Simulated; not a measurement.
# AgCl, a composed functional: a self-consistent calculation at fixed positions

Program: an electronic-structure code (development build), plane waves with its own PAW datasets. The cell is a known structure type with other elements put in, at an estimated volume. It was generated, and needn't be a real material.

## Input

Lengths are in Å, energies in eV and positions fractional. Keys for the starting density, mixing and convergence are left out.

```yaml
crystal:
  lattice:
    - [0.0, 2.89378, 2.89378]
    - [2.89378, 0.0, 2.89378]
    - [2.89378, 2.89378, 0.0]
  atoms:
    - { symbol: Ag, position: [0.0, 0.0, 0.0] }
    - { symbol: Cl, position: [0.25, 0.25, 0.25] }
kpoints:
  mp_grid: { grid: [3, 3, 3], shift: [0, 0, 0] }
magnetization:
  spin_polarized: false
scf:
  occupations: { method: fermi_dirac }
hamiltonian:
  pseudopotentials: { kind: paw }
  xc:
    exchange: pbe
    correlation: pbe
    exx: [{ coeff: 0.315, omega: 0.617 }, { coeff: 0.13 }]
basis:
  ecutwfc: 420
```

## Result

The hybrid ran on the mesh above. Its free energy and density were then corrected to a 5×5×5 mesh, by adding the change that a PBE run showed between the two meshes.

- Free energy: -8675.6460 eV per cell, -4337.8230 eV per atom (its zero depends on the PAW datasets)
- Valence electrons: 26
- k-points at the start of the run: 4
- Spin: not polarised

Electrons near each atom are the smooth valence density's integral over a sphere (radii in Å: Ag 1.40, Cl 1.28). The spheres may overlap, only waves up to 11 Å⁻¹ are summed, and the values aren't ionic charges.

| Atom | Electrons |
|---|---|
| Ag 1 | 18.07 |
| Cl 2 | 6.33 |

Long-wave Fourier components of the smooth valence density, as its integral over the cell times exp(-iG·r), in electrons:

| h k l | d, Å | Re | Im |
|---|---|---|---|
| 0 0 1 | 3.341 | 13.6 | -4.04 |
| 0 1 0 | 3.341 | 13.6 | -4.04 |
| 1 0 0 | 3.341 | 13.6 | -4.04 |
| 1 1 1 | 3.341 | 13.6 | 4.04 |
| 0 1 1 | 2.894 | 9.06 | 0.00 |
| 1 0 1 | 2.894 | 9.06 | 0.00 |
| 1 1 0 | 2.894 | 9.06 | 0.00 |
| 0 1 -1 | 2.046 | 10.2 | 0.00 |
| 1 0 -1 | 2.046 | 10.2 | 0.00 |
| 1 1 2 | 2.046 | 10.2 | 0.00 |
| 1 2 1 | 2.046 | 10.2 | 0.00 |
| 1 -1 0 | 2.046 | 10.2 | 0.00 |
| 2 1 1 | 2.046 | 10.2 | 0.00 |
| 1 2 2 | 1.745 | 6.86 | -0.75 |

This state isn't known to be the ground state.
